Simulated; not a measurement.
# Pt4Sb4Se4, a composed functional: a self-consistent calculation at fixed positions

Program: an electronic-structure code (development build), plane waves with its own PAW datasets. The cell is a slab in vacuum. It was generated, and needn't be a real material.

## Input

Lengths are in Å, energies in eV and positions fractional. Keys for the starting density, mixing and convergence are left out.

```yaml
crystal:
  lattice:
    - [6.384641, 0.0, 0.0]
    - [0.020143, 6.413703, 0.0]
    - [0.0, 0.0, 22.58112509]
  atoms:
    - { symbol: Pt, position: [0.979636, 0.987407, 0.52256514] }
    - { symbol: Pt, position: [0.472686, 0.514866, 0.51615799] }
    - { symbol: Pt, position: [0.987581, 0.492567, 0.37757897] }
    - { symbol: Pt, position: [0.490936, 0.005128, 0.37642057] }
    - { symbol: Sb, position: [0.622631, 0.618744, 0.41382765] }
    - { symbol: Sb, position: [0.113583, 0.85778, 0.62173559] }
    - { symbol: Sb, position: [0.392596, 0.157017, 0.48554876] }
    - { symbol: Sb, position: [0.892288, 0.3855, 0.55512187] }
    - { symbol: Se, position: [0.356202, 0.377214, 0.62357943] }
    - { symbol: Se, position: [0.869495, 0.118726, 0.40736052] }
    - { symbol: Se, position: [0.598476, 0.869028, 0.55187631] }
    - { symbol: Se, position: [0.10702, 0.628938, 0.47320826] }
kpoints:
  mp_grid: { grid: [3, 3, 1], shift: [0.0, 0.0, 0.0] }
magnetization:
  spin_polarized: false
scf:
  occupations: { method: fermi_dirac, width: 0.0206 }
  lower_state_search: "off"
hamiltonian:
  pseudopotentials: { kind: paw }
  xc: { exchange: { rpw86: 0.51, rpbe: 0.49 }, correlation: pbe }
efield:
  axis: 3
  dipole_correction: true
  amplitude: -0.072
basis:
  ecutwfc: 420
```

## Result

- Free energy: -98291.0697 eV per cell, -8190.9225 eV per atom (its zero depends on the PAW datasets)
- Energy extrapolated to zero smearing: -98291.0616 eV per cell
- Valence electrons: 196
- k-points at the start of the run: 5
- Spin: not polarised

Electrons near each atom are the smooth valence density's integral over a sphere (radii in Å: Pt 1.40, Sb 1.40, Se 1.40). The spheres may overlap, only waves up to 11 Å⁻¹ are summed, and the values aren't ionic charges.

| Atom | Electrons |
|---|---|
| Pt 1 | 16.96 |
| Pt 2 | 17.16 |
| Pt 3 | 16.87 |
| Pt 4 | 16.76 |
| Sb 5 | 13.03 |
| Sb 6 | 12.88 |
| Sb 7 | 13.09 |
| Sb 8 | 12.91 |
| Se 9 | 14.75 |
| Se 10 | 14.84 |
| Se 11 | 14.96 |
| Se 12 | 15.04 |

Long-wave Fourier components of the smooth valence density, as the integral over the cell of the density times exp(-iG·r), in electrons:

| h k l | d, Å | Re | Im |
|---|---|---|---|
| 0 0 1 | 22.581 | -168 | -9.39 |
| 0 0 2 | 11.291 | 100 | 12.5 |
| 0 0 3 | 7.527 | -26.9 | -6.53 |
| 0 1 0 | 6.414 | -3.88 | 2.13 |
| 1 0 0 | 6.385 | 0.90 | -1.22 |
| 0 1 1 | 6.170 | 1.82 | -4.06 |
| 0 1 -1 | 6.170 | 5.12 | -1.46 |
| 1 0 1 | 6.144 | 16.4 | -1.37 |
| 1 0 -1 | 6.144 | -17.2 | 0.37 |
| 0 0 4 | 5.645 | -18.3 | -6.33 |
| 0 1 2 | 5.577 | 0.00 | 5.07 |
| 0 1 -2 | 5.577 | -4.98 | 3.37 |
| 1 0 2 | 5.558 | -23.4 | 5.20 |
| 1 0 -2 | 5.558 | 21.5 | 1.75 |

This state isn't known to be the ground state.
